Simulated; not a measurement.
# Ga3LaPd2, r2SCAN: a self-consistent calculation at fixed positions

Program: an electronic-structure code (development build), plane waves with its own PAW datasets. The cell matches entry 1527127 of the Crystallography Open Database, at 1.022 times its volume per atom.

## Input

Lengths are in Å, energies in eV and positions fractional. Keys for the starting density, mixing and convergence are left out.

```yaml
crystal:
  lattice:
    - [5.483991, 0.0, 0.0]
    - [-2.741995, 4.749276, 0.0]
    - [0.0, 0.0, 4.307332]
  atoms:
    - { symbol: Ga, position: [0.5, 0.0, 0.5] }
    - { symbol: Ga, position: [0.5, 0.5, 0.5] }
    - { symbol: Ga, position: [0.0, 0.5, 0.5] }
    - { symbol: La, position: [0.0, 0.0, 0.0] }
    - { symbol: Pd, position: [0.3333, 0.6667, 0.0] }
    - { symbol: Pd, position: [0.6666, 0.3333, 0.0] }
kpoints:
  mp_grid: { grid: [4, 4, 4], shift: [0.0, 0.0, 0.0] }
magnetization:
  spin_polarized: false
scf:
  occupations: { method: gaussian, width: 0.0299 }
  lower_state_search: "off"
hamiltonian:
  pseudopotentials: { kind: paw }
  xc: r2scan
basis:
  ecutwfc: 500
```

## Result

- Free energy: -31611.5181 eV per cell, -5268.5864 eV per atom (its zero depends on the PAW datasets)
- Energy extrapolated to zero smearing: -31611.5142 eV per cell
- Valence electrons: 86
- k-points at the start of the run: 21
- Spin: not polarised

Electrons near each atom are the smooth valence density's integral over a sphere (radii in Å: Ga 1.40, La 1.40, Pd 1.40). The spheres may overlap, only waves up to 11 Å⁻¹ are summed, and the values aren't ionic charges.

| Atom | Electrons |
|---|---|
| Ga 1 | 12.14 |
| Ga 2 | 12.14 |
| Ga 3 | 12.14 |
| La 4 | 8.13 |
| Pd 5 | 17.45 |
| Pd 6 | 17.45 |

Long-wave Fourier components of the smooth valence density, as its integral over the cell times exp(-iG·r), in electrons:

| h k l | d, Å | Re | Im |
|---|---|---|---|
| 0 1 0 | 4.749 | -19.1 | 0.00 |
| 1 0 0 | 4.749 | -19.1 | 0.00 |
| 1 -1 0 | 4.749 | -19.1 | 0.00 |
| 0 0 1 | 4.307 | 3.37 | 0.00 |
| 0 1 1 | 3.191 | 1.52 | 0.00 |
| 0 1 -1 | 3.191 | 1.52 | 0.00 |
| 1 0 1 | 3.191 | 1.51 | 0.00 |
| 1 0 -1 | 3.191 | 1.51 | 0.00 |
| 1 -1 1 | 3.191 | 1.51 | 0.00 |
| 1 -1 -1 | 3.191 | 1.51 | 0.00 |
| 1 1 0 | 2.742 | 16.2 | 0.01 |
| 1 -2 0 | 2.742 | 16.2 | 0.01 |
| 2 -1 0 | 2.742 | 16.2 | 0.01 |
| 0 2 0 | 2.375 | 16.7 | 0.00 |

This state isn't known to be the ground state.
